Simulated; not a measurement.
# Ga2Mg4O8, PBEsol: a self-consistent calculation at fixed positions

Program: an electronic-structure code (development build), plane waves with its own PAW datasets. The cell is a known structure type with other elements put in, at an estimated volume. It was generated, and needn't be a real material.

## Input

Lengths are in Å, energies in eV and positions fractional. Keys for the starting density, mixing and convergence are left out.

```yaml
crystal:
  lattice:
    - [5.015709, 0.0, 0.0]
    - [0.0, 8.913458, 0.0]
    - [0.0, 0.0, 2.769719]
  atoms:
    - { symbol: Ga, position: [0.0, 0.0, 0.0] }
    - { symbol: Ga, position: [0.5, 0.5, 0.0] }
    - { symbol: Mg, position: [0.0819, 0.3329, 0.5] }
    - { symbol: Mg, position: [0.9181, 0.6671, 0.5] }
    - { symbol: Mg, position: [0.5819, 0.1671, 0.5] }
    - { symbol: Mg, position: [0.4181, 0.8329, 0.5] }
    - { symbol: O, position: [0.2164, 0.0448, 0.5] }
    - { symbol: O, position: [0.7836, 0.9552, 0.5] }
    - { symbol: O, position: [0.7164, 0.4552, 0.5] }
    - { symbol: O, position: [0.2836, 0.5448, 0.5] }
    - { symbol: O, position: [0.3925, 0.3087, 0.0] }
    - { symbol: O, position: [0.6075, 0.6913, 0.0] }
    - { symbol: O, position: [0.8925, 0.1913, 0.0] }
    - { symbol: O, position: [0.1075, 0.8087, 0.0] }
kpoints:
  mp_grid: { grid: [4, 2, 6], shift: [0.0, 0.0, 0.0] }
magnetization:
  spin_polarized: false
scf:
  occupations: { method: fermi_dirac }
  lower_state_search: "off"
hamiltonian:
  pseudopotentials: { kind: paw }
  xc: pbesol
basis:
  ecutwfc: 420
```

## Result

- Free energy: -19625.5775 eV per cell, -1401.8270 eV per atom (its zero depends on the PAW datasets)
- Energy extrapolated to zero smearing: -19625.3958 eV per cell
- Valence electrons: 114
- k-points at the start of the run: 24
- Spin: not polarised

Electrons near each atom are the smooth valence density's integral over a sphere (radii in Å: Ga 1.40, Mg 1.40, O 0.95). The spheres may overlap, only waves up to 11 Å⁻¹ are summed, and the values aren't ionic charges.

| Atom | Electrons |
|---|---|
| Ga 1 | 15.11 |
| Ga 2 | 15.11 |
| Mg 3 | 9.66 |
| Mg 4 | 9.66 |
| Mg 5 | 9.66 |
| Mg 6 | 9.66 |
| O 7 | 5.83 |
| O 8 | 5.83 |
| O 9 | 5.83 |
| O 10 | 5.83 |
| O 11 | 5.81 |
| O 12 | 5.81 |
| O 13 | 5.81 |
| O 14 | 5.81 |

Long-wave Fourier components of the smooth valence density, as its integral over the cell times exp(-iG·r), in electrons:

| h k l | d, Å | Re | Im |
|---|---|---|---|
| 0 2 0 | 4.457 | 6.73 | 0.00 |
| 1 1 0 | 4.371 | 17.3 | 0.00 |
| 1 -1 0 | 4.371 | 17.3 | 0.00 |
| 1 2 0 | 3.332 | 10.7 | 0.00 |
| 1 -2 0 | 3.332 | -10.7 | 0.00 |
| 0 0 1 | 2.770 | -10.4 | 0.00 |
| 1 3 0 | 2.556 | 30.5 | 0.00 |
| 1 -3 0 | 2.556 | 30.5 | 0.00 |
| 2 0 0 | 2.508 | 18.6 | 0.00 |
| 2 1 0 | 2.414 | -6.87 | 0.00 |
| 2 -1 0 | 2.414 | 6.87 | 0.00 |
| 0 2 1 | 2.352 | 4.83 | 0.00 |
| 0 2 -1 | 2.352 | 4.83 | 0.00 |
| 1 1 1 | 2.340 | 27.9 | 0.00 |

This state isn't known to be the ground state.
